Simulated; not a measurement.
# Fe2O6La2, PBE: a self-consistent calculation at fixed positions

Program: an electronic-structure code (development build), plane waves with its own PAW datasets. The cell is a known structure type with other elements put in, at an estimated volume. It was generated, and needn't be a real material.

## Input

Lengths are in Å, energies in eV and positions fractional. Keys for the starting density, mixing and convergence are left out.

```yaml
crystal:
  lattice:
    - [0.0, 4.00388954, 4.00388954]
    - [4.00388954, 0.0, 4.00388954]
    - [4.00388954, 4.00388954, 0.0]
  atoms:
    - { symbol: Fe, position: [0.0, 0.0, 0.0], spin: 5.0 }
    - { symbol: Fe, position: [0.5, 0.5, 0.5], spin: -5.0 }
    - { symbol: O, position: [0.75, 0.25, 0.25] }
    - { symbol: O, position: [0.25, 0.75, 0.75] }
    - { symbol: O, position: [0.25, 0.75, 0.25] }
    - { symbol: O, position: [0.75, 0.25, 0.75] }
    - { symbol: O, position: [0.25, 0.25, 0.75] }
    - { symbol: O, position: [0.75, 0.75, 0.25] }
    - { symbol: La, position: [0.25, 0.25, 0.25] }
    - { symbol: La, position: [0.75, 0.75, 0.75] }
kpoints:
  mp_grid: { grid: [4, 4, 4], shift: [0.0, 0.0, 0.0] }
magnetization:
  spin_polarized: true
scf:
  occupations: { method: gaussian, width: 0.0374 }
hamiltonian:
  pseudopotentials: { kind: paw }
  xc: pbe
basis:
  ecutwfc: 420
```

## Result

- Free energy: -24873.9170 eV per cell, -2487.3917 eV per atom (its zero depends on the PAW datasets)
- Energy extrapolated to zero smearing: -24873.9170 eV per cell
- Valence electrons: 90
- k-points at the start of the run: 8
- Spin: collinear
- Total spin moment of the cell: about 0.0 μB

Electrons near each atom are the smooth valence density's integral over a sphere (radii in Å: Fe 1.40, O 0.95, La 1.40). The spheres may overlap, only waves up to 11 Å⁻¹ are summed, and the values aren't ionic charges. The spin moments are the program's own, from other spheres that don't overlap.

| Atom | Electrons | Spin moment, μB |
|---|---|---|
| Fe 1 | 16.04 | 3.58 |
| Fe 2 | 16.04 | -3.58 |
| O 3 | 5.66 | 0.00 |
| O 4 | 5.66 | 0.00 |
| O 5 | 5.66 | 0.00 |
| O 6 | 5.66 | 0.00 |
| O 7 | 5.66 | 0.00 |
| O 8 | 5.66 | 0.00 |
| La 9 | 8.01 | 0.00 |
| La 10 | 8.01 | 0.00 |

Long-wave Fourier components of the smooth valence density, as the integral over the cell of the density times exp(-iG·r), in electrons:

| h k l | d, Å | Re | Im |
|---|---|---|---|
| 0 1 1 | 4.004 | 24.3 | 0.00 |
| 1 0 1 | 4.004 | 24.3 | 0.00 |
| 1 1 0 | 4.004 | 24.3 | 0.00 |
| 0 1 -1 | 2.831 | 20.2 | 0.00 |
| 1 0 -1 | 2.831 | 20.2 | 0.00 |
| 1 1 2 | 2.831 | 20.2 | 0.00 |
| 1 2 1 | 2.831 | 20.2 | 0.00 |
| 1 -1 0 | 2.831 | 20.2 | 0.00 |
| 2 1 1 | 2.831 | 20.2 | 0.00 |
| 0 0 2 | 2.312 | -7.37 | 0.00 |
| 0 2 0 | 2.312 | -7.37 | 0.00 |
| 2 0 0 | 2.312 | -7.37 | 0.00 |
| 2 2 2 | 2.312 | -7.37 | 0.00 |
| 0 2 2 | 2.002 | 37.6 | 0.00 |

This state isn't known to be the ground state.
